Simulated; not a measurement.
# Rh4Ni4Ca4, a composed functional: a self-consistent calculation at fixed positions

Program: an electronic-structure code (development build), plane waves with its own PAW datasets. The cell is a known structure type with other elements put in, then strained and with its atoms displaced. It was generated, and needn't be a real material.

## Input

Lengths are in Å, energies in eV and positions fractional. Keys for the starting density, mixing and convergence are left out.

```yaml
crystal:
  lattice:
    - [6.652414, -0.008877, 0.118983]
    - [-0.005117, 3.783023, 0.06016]
    - [0.143361, 0.125744, 7.711612]
  atoms:
    - { symbol: Rh, position: [0.250437, 0.250426, 0.370311] }
    - { symbol: Rh, position: [0.245119, 0.771903, 0.856109] }
    - { symbol: Rh, position: [0.757953, 0.263906, 0.132328] }
    - { symbol: Rh, position: [0.747533, 0.750147, 0.635325] }
    - { symbol: Ni, position: [0.133902, 0.26085, 0.055293] }
    - { symbol: Ni, position: [0.362566, 0.750911, 0.548214] }
    - { symbol: Ni, position: [0.625105, 0.236071, 0.443585] }
    - { symbol: Ni, position: [0.864637, 0.774266, 0.946443] }
    - { symbol: Ca, position: [0.026063, 0.235736, 0.684227] }
    - { symbol: Ca, position: [0.463719, 0.752533, 0.180786] }
    - { symbol: Ca, position: [0.541239, 0.246267, 0.799101] }
    - { symbol: Ca, position: [0.974973, 0.721497, 0.315326] }
kpoints:
  mp_grid: { grid: [3, 5, 3], shift: [0.5, 0.5, 0.5] }
magnetization:
  spin_polarized: false
scf:
  occupations: { method: fermi_dirac }
  lower_state_search: "off"
hamiltonian:
  pseudopotentials: { kind: paw }
  xc: { exchange: { pbe: 0.62, b88: 0.38 }, correlation: pbe }
basis:
  ecutwfc: 420
```

## Result

- Free energy: -56283.2725 eV per cell, -4690.2727 eV per atom (its zero depends on the PAW datasets)
- Energy extrapolated to zero smearing: -56283.0075 eV per cell
- Valence electrons: 180
- k-points at the start of the run: 23
- Spin: not polarised

Electrons near each atom are the smooth valence density's integral over a sphere (radii in Å: Rh 1.40, Ni 1.38, Ca 1.40). The spheres may overlap, only waves up to 11 Å⁻¹ are summed, and the values aren't ionic charges.

| Atom | Electrons |
|---|---|
| Rh 1 | 16.46 |
| Rh 2 | 16.41 |
| Rh 3 | 16.42 |
| Rh 4 | 16.45 |
| Ni 5 | 17.65 |
| Ni 6 | 17.73 |
| Ni 7 | 17.68 |
| Ni 8 | 17.70 |
| Ca 9 | 8.85 |
| Ca 10 | 8.80 |
| Ca 11 | 8.86 |
| Ca 12 | 8.83 |

Long-wave Fourier components of the smooth valence density, as its integral over the cell times exp(-iG·r), in electrons:

| h k l | d, Å | Re | Im |
|---|---|---|---|
| 0 0 1 | 7.705 | -1.67 | 0.52 |
| 1 0 0 | 6.649 | 0.74 | -0.59 |
| 1 0 1 | 5.127 | 29.1 | 2.23 |
| 1 0 -1 | 4.945 | 31.1 | 2.12 |
| 0 0 2 | 3.852 | 21.3 | -0.54 |
| 0 1 0 | 3.781 | 2.93 | -0.24 |
| 0 1 1 | 3.439 | -31.0 | 4.38 |
| 1 0 2 | 3.387 | 16.5 | -1.04 |
| 0 1 -1 | 3.352 | 31.6 | -4.25 |
| 2 0 0 | 3.325 | -29.7 | -0.49 |
| 1 -1 0 | 3.292 | -1.40 | 0.26 |
| 1 1 0 | 3.282 | -0.42 | 0.47 |
| 1 0 -2 | 3.282 | -16.4 | -0.07 |
| 2 0 1 | 3.094 | -9.05 | -0.75 |

This state isn't known to be the ground state.
